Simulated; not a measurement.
# AlF6Rb2, r2SCAN: a self-consistent calculation at fixed positions

Program: an electronic-structure code (development build), plane waves with its own PAW datasets. The cell is a known structure type with other elements put in, at an estimated volume. It was generated, and needn't be a real material.

## Input

Lengths are in Å, energies in eV and positions fractional. Keys for the starting density, mixing and convergence are left out.

```yaml
crystal:
  lattice:
    - [2.965992, 5.137246, 0.0]
    - [-2.965992, 5.137246, 0.0]
    - [0.0, 0.0, 4.669981]
  atoms:
    - { symbol: Al, position: [0.0, 0.0, 0.0] }
    - { symbol: F, position: [0.3151, 0.8425, 0.2231] }
    - { symbol: F, position: [0.8424, 0.3151, 0.2231] }
    - { symbol: F, position: [0.8425, 0.8424, 0.2231] }
    - { symbol: F, position: [0.1576, 0.1575, 0.7769] }
    - { symbol: F, position: [0.1575, 0.6849, 0.7769] }
    - { symbol: F, position: [0.6849, 0.1576, 0.7769] }
    - { symbol: Rb, position: [0.3333, 0.3334, 0.2971] }
    - { symbol: Rb, position: [0.6667, 0.6666, 0.7029] }
kpoints:
  mp_grid: { grid: [4, 4, 4], shift: [0.0, 0.0, 0.0] }
magnetization:
  spin_polarized: false
scf:
  occupations: { method: fermi_dirac }
  lower_state_search: "off"
hamiltonian:
  pseudopotentials: { kind: paw }
  xc: r2scan
basis:
  ecutwfc: 500
```

## Result

- Free energy: -11964.6374 eV per cell, -1329.4042 eV per atom (its zero depends on the PAW datasets)
- Energy extrapolated to zero smearing: -11964.4927 eV per cell
- Valence electrons: 63
- k-points at the start of the run: 24
- Spin: not polarised

Electrons near each atom are the smooth valence density's integral over a sphere (radii in Å: Al 1.40, F 0.96, Rb 1.40). The spheres may overlap, only waves up to 11 Å⁻¹ are summed, and the values aren't ionic charges.

| Atom | Electrons |
|---|---|
| Al 1 | 3.14 |
| F 2 | 6.68 |
| F 3 | 6.68 |
| F 4 | 6.68 |
| F 5 | 6.68 |
| F 6 | 6.68 |
| F 7 | 6.68 |
| Rb 8 | 7.47 |
| Rb 9 | 7.47 |

Long-wave Fourier components of the smooth valence density, as its integral over the cell times exp(-iG·r), in electrons:

| h k l | d, Å | Re | Im |
|---|---|---|---|
| 0 1 0 | 5.137 | 3.94 | 0.00 |
| 1 1 0 | 5.137 | 3.95 | 0.00 |
| 1 0 0 | 5.137 | 3.95 | 0.00 |
| 0 0 1 | 4.670 | 4.04 | 0.00 |
| 0 1 1 | 3.456 | 3.98 | 0.00 |
| 0 1 -1 | 3.456 | 2.80 | 0.00 |
| 1 1 1 | 3.456 | 2.80 | 0.00 |
| 1 1 -1 | 3.456 | 3.97 | 0.00 |
| 1 0 1 | 3.456 | 3.97 | 0.00 |
| 1 0 -1 | 3.456 | 2.80 | 0.00 |
| 1 2 0 | 2.966 | -2.04 | -0.01 |
| 1 -1 0 | 2.966 | -2.04 | -0.01 |
| 2 1 0 | 2.966 | -2.05 | 0.01 |
| 0 2 0 | 2.569 | -18.0 | 0.00 |

This state isn't known to be the ground state.
